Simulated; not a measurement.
# Rh3B2Gd, a composed functional: a self-consistent calculation at fixed positions

Program: an electronic-structure code (development build), plane waves with its own PAW datasets. The cell is a known structure type with other elements put in, at an estimated volume. It was generated, and needn't be a real material.

## Input

Lengths are in Å, energies in eV and positions fractional. Keys for the starting density, mixing and convergence are left out.

```yaml
crystal:
  lattice:
    - [5.38166287, 0.0, 0.0]
    - [2.69083144, -4.66309992, 0.0]
    - [0.04883208, 0.0, -3.11571926]
  atoms:
    - { symbol: Rh, position: [0.5, 0.5, 0.5], spin: 1.0 }
    - { symbol: Rh, position: [0.0, 0.5, 0.5], spin: -1.0 }
    - { symbol: B, position: [0.336, 0.328, 0.0], spin: 0.0 }
    - { symbol: B, position: [0.664, 0.672, 0.0], spin: 0.0 }
    - { symbol: Gd, position: [0.0, 0.0, 0.0], spin: 7.0 }
    - { symbol: Rh, position: [0.5, 0.0, 0.5], spin: -1.0 }
kpoints:
  mp_grid: { grid: [2, 2, 4], shift: [0, 0, 0] }
magnetization:
  spin_polarized: true
scf:
  occupations: { method: methfessel_paxton, width: 0.1222 }
hamiltonian:
  pseudopotentials: { kind: paw }
  xc: { exchange: pbe, correlation: pbe, exx: { coeff: 0.216 } }
basis:
  ecutwfc: 420
```

## Result

The hybrid ran on the mesh above. Its free energy and density were then corrected to a 4×4×6 mesh, by adding the change that a PBE run showed between the two meshes.

- Free energy: -28862.1248 eV per cell, -4810.3541 eV per atom (its zero depends on the PAW datasets)
- Valence electrons: 75
- k-points at the start of the run: 12
- Spin: collinear
- Total spin moment of the cell: about 7.1 μB

Electrons near each atom are the smooth valence density's integral over a sphere (radii in Å: Rh 1.40, B 1.15, Gd 1.40). The spheres may overlap, only waves up to 11 Å⁻¹ are summed, and the values aren't ionic charges. The spin moments are the program's own, from other spheres that don't overlap.

| Atom | Electrons | Spin moment, μB |
|---|---|---|
| Rh 1 | 16.72 | -0.04 |
| Rh 2 | 16.72 | -0.03 |
| B 3 | 3.00 | -0.04 |
| B 4 | 3.00 | -0.04 |
| Gd 5 | 15.73 | 7.16 |
| Rh 6 | 16.76 | -0.04 |

Long-wave Fourier components of the smooth valence density, as its integral over the cell times exp(-iG·r), in electrons:

| h k l | d, Å | Re | Im |
|---|---|---|---|
| 0 1 0 | 4.663 | -2.11 | 0.00 |
| 1 1 0 | 4.661 | -2.28 | 0.00 |
| 1 0 0 | 4.661 | -2.28 | 0.00 |
| 0 0 1 | 3.116 | -19.6 | 0.00 |
| 1 2 0 | 2.692 | 1.62 | 0.00 |
| 1 -1 0 | 2.692 | 1.62 | 0.00 |
| 2 1 0 | 2.691 | 1.62 | 0.00 |
| 1 1 1 | 2.607 | 17.4 | 0.00 |
| 1 0 1 | 2.607 | 17.4 | 0.00 |
| 0 1 1 | 2.591 | 17.4 | 0.00 |
| 0 1 -1 | 2.591 | 17.4 | 0.00 |
| 1 1 -1 | 2.574 | 17.2 | 0.00 |
| 1 0 -1 | 2.574 | 17.2 | 0.00 |
| 0 2 0 | 2.332 | 31.8 | 0.00 |

This state isn't known to be the ground state.
